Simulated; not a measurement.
# LaO6Ba2Pd, HSE06: a self-consistent calculation at fixed positions

Program: an electronic-structure code (development build), plane waves with its own PAW datasets. The cell is a known structure type with other elements put in, then strained and with its atoms displaced. It was generated, and needn't be a real material.

## Input

Lengths are in Å, energies in eV and positions fractional. Keys for the starting density, mixing and convergence are left out.

```yaml
crystal:
  lattice:
    - [2.980281, 3.122525, 4.26748]
    - [2.993415, -2.949103, 4.15224]
    - [6.153482, -0.009852, -0.091522]
  atoms:
    - { symbol: La, position: [0.483758, 0.516602, 0.002611] }
    - { symbol: O, position: [0.21138, 0.72121, 0.302243] }
    - { symbol: O, position: [0.792128, 0.276653, 0.683782] }
    - { symbol: O, position: [0.801896, 0.237236, 0.258285] }
    - { symbol: O, position: [0.186621, 0.746309, 0.774681] }
    - { symbol: Ba, position: [0.760399, 0.75161, 0.235129] }
    - { symbol: Ba, position: [0.238732, 0.246658, 0.76339] }
    - { symbol: Pd, position: [0.983832, 0.006833, 0.489823] }
    - { symbol: O, position: [0.294523, 0.145706, 0.287093] }
    - { symbol: O, position: [0.753191, 0.802864, 0.735134] }
kpoints:
  mp_grid: { grid: [2, 3, 2], shift: [0, 0, 0] }
magnetization:
  spin_polarized: false
scf:
  occupations: { method: gaussian, width: 0.0214 }
hamiltonian:
  pseudopotentials: { kind: paw }
  xc: hse06
basis:
  ecutwfc: 420
```

## Result

The hybrid ran on the mesh above. Its free energy and density were then corrected to a 4×4×4 mesh, by adding the change that a PBE run showed between the two meshes.

- Free energy: -28545.8724 eV per cell, -2854.5872 eV per atom (its zero depends on the PAW datasets)
- Valence electrons: 85
- k-points at the start of the run: 8
- Spin: not polarised

Electrons near each atom are the smooth valence density's integral over a sphere (radii in Å: La 1.40, O 0.95, Ba 1.40, Pd 1.40). The spheres may overlap, only waves up to 11 Å⁻¹ are summed, and the values aren't ionic charges.

| Atom | Electrons |
|---|---|
| La 1 | 8.36 |
| O 2 | 5.68 |
| O 3 | 5.63 |
| O 4 | 5.73 |
| O 5 | 5.66 |
| Ba 6 | 7.36 |
| Ba 7 | 7.33 |
| Pd 8 | 18.16 |
| O 9 | 5.62 |
| O 10 | 5.68 |

Long-wave Fourier components of the smooth valence density, as its integral over the cell times exp(-iG·r), in electrons:

| h k l | d, Å | Re | Im |
|---|---|---|---|
| 0 0 1 | 5.070 | -11.7 | -1.13 |
| 1 0 0 | 5.036 | 13.8 | 1.02 |
| 1 1 1 | 4.900 | -12.2 | -1.57 |
| 0 1 0 | 4.847 | 11.3 | 1.05 |
| 0 1 1 | 4.325 | -19.2 | 0.77 |
| 1 0 1 | 4.314 | -19.4 | -1.56 |
| 1 1 0 | 4.251 | 19.0 | 1.45 |
| 1 0 -1 | 3.117 | -14.7 | -3.29 |
| 1 1 2 | 3.075 | 14.0 | 1.26 |
| 1 -1 0 | 3.034 | 11.7 | 0.48 |
| 2 1 1 | 3.033 | -14.6 | -4.99 |
| 0 1 -1 | 3.023 | -14.0 | 4.98 |
| 1 2 1 | 2.953 | -14.8 | 0.28 |
| 0 1 2 | 2.652 | 0.87 | 1.00 |

This state isn't known to be the ground state.
